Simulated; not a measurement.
# Be3F6, r2SCAN: a self-consistent calculation at fixed positions

Program: an electronic-structure code (development build), plane waves with its own PAW datasets. The cell is strained, with displaced atoms. It was generated, and needn't be a real material.

## Input

Lengths are in Å, energies in eV and positions fractional. Keys for the starting density, mixing and convergence are left out.

```yaml
crystal:
  lattice:
    - [2.460807, 4.360385, -0.102588]
    - [-2.424682, 4.339528, -0.014288]
    - [-0.096949, -0.074089, 5.426608]
  atoms:
    - { symbol: Be, position: [0.48689, 0.498739, 0.001973] }
    - { symbol: Be, position: [0.503245, 0.034383, 0.329837] }
    - { symbol: Be, position: [0.002537, 0.504301, 0.664798] }
    - { symbol: F, position: [0.196797, 0.244882, 0.480387] }
    - { symbol: F, position: [0.777365, 0.414381, 0.834235] }
    - { symbol: F, position: [0.557034, 0.246052, 0.143569] }
    - { symbol: F, position: [0.811138, 0.758341, 0.415059] }
    - { symbol: F, position: [0.186312, 0.606783, 0.802085] }
    - { symbol: F, position: [0.448933, 0.784009, 0.193342] }
kpoints:
  mp_grid: { grid: [4, 4, 4], shift: [0.5, 0.0, 0.5] }
magnetization:
  spin_polarized: false
scf:
  occupations: { method: fermi_dirac }
  lower_state_search: "off"
hamiltonian:
  pseudopotentials: { kind: paw }
  xc: r2scan
basis:
  ecutwfc: 500
```

## Result

- Free energy: -5150.6579 eV per cell, -572.2953 eV per atom (its zero depends on the PAW datasets)
- Energy extrapolated to zero smearing: -5150.6579 eV per cell
- Valence electrons: 48
- k-points at the start of the run: 32
- Spin: not polarised

Electrons near each atom are the smooth valence density's integral over a sphere (radii in Å: Be 1.31, F 0.96). The spheres may overlap, only waves up to 11 Å⁻¹ are summed, and the values aren't ionic charges.

| Atom | Electrons |
|---|---|
| Be 1 | 5.73 |
| Be 2 | 5.49 |
| Be 3 | 5.06 |
| F 4 | 6.85 |
| F 5 | 6.80 |
| F 6 | 6.91 |
| F 7 | 6.85 |
| F 8 | 6.86 |
| F 9 | 6.83 |

Long-wave Fourier components of the smooth valence density, as its integral over the cell times exp(-iG·r), in electrons:

| h k l | d, Å | Re | Im |
|---|---|---|---|
| 0 0 1 | 5.423 | -0.39 | -3.69 |
| 1 1 0 | 4.349 | -5.70 | 0.52 |
| 1 0 0 | 4.272 | -4.69 | 0.46 |
| 0 1 0 | 4.244 | -9.10 | 0.47 |
| 1 1 -1 | 3.438 | 14.8 | -4.25 |
| 1 0 -1 | 3.431 | -10.6 | -9.58 |
| 0 1 1 | 3.372 | -2.33 | -12.2 |
| 1 1 1 | 3.349 | 13.2 | 4.90 |
| 0 1 -1 | 3.313 | -6.51 | 9.72 |
| 1 0 1 | 3.285 | -6.23 | 14.5 |
| 0 0 2 | 2.711 | -4.24 | 5.02 |
| 2 1 0 | 2.501 | -2.43 | 2.66 |
| 1 2 0 | 2.485 | -2.62 | -1.72 |
| 1 -1 0 | 2.442 | -2.58 | -1.83 |

This state isn't known to be the ground state.
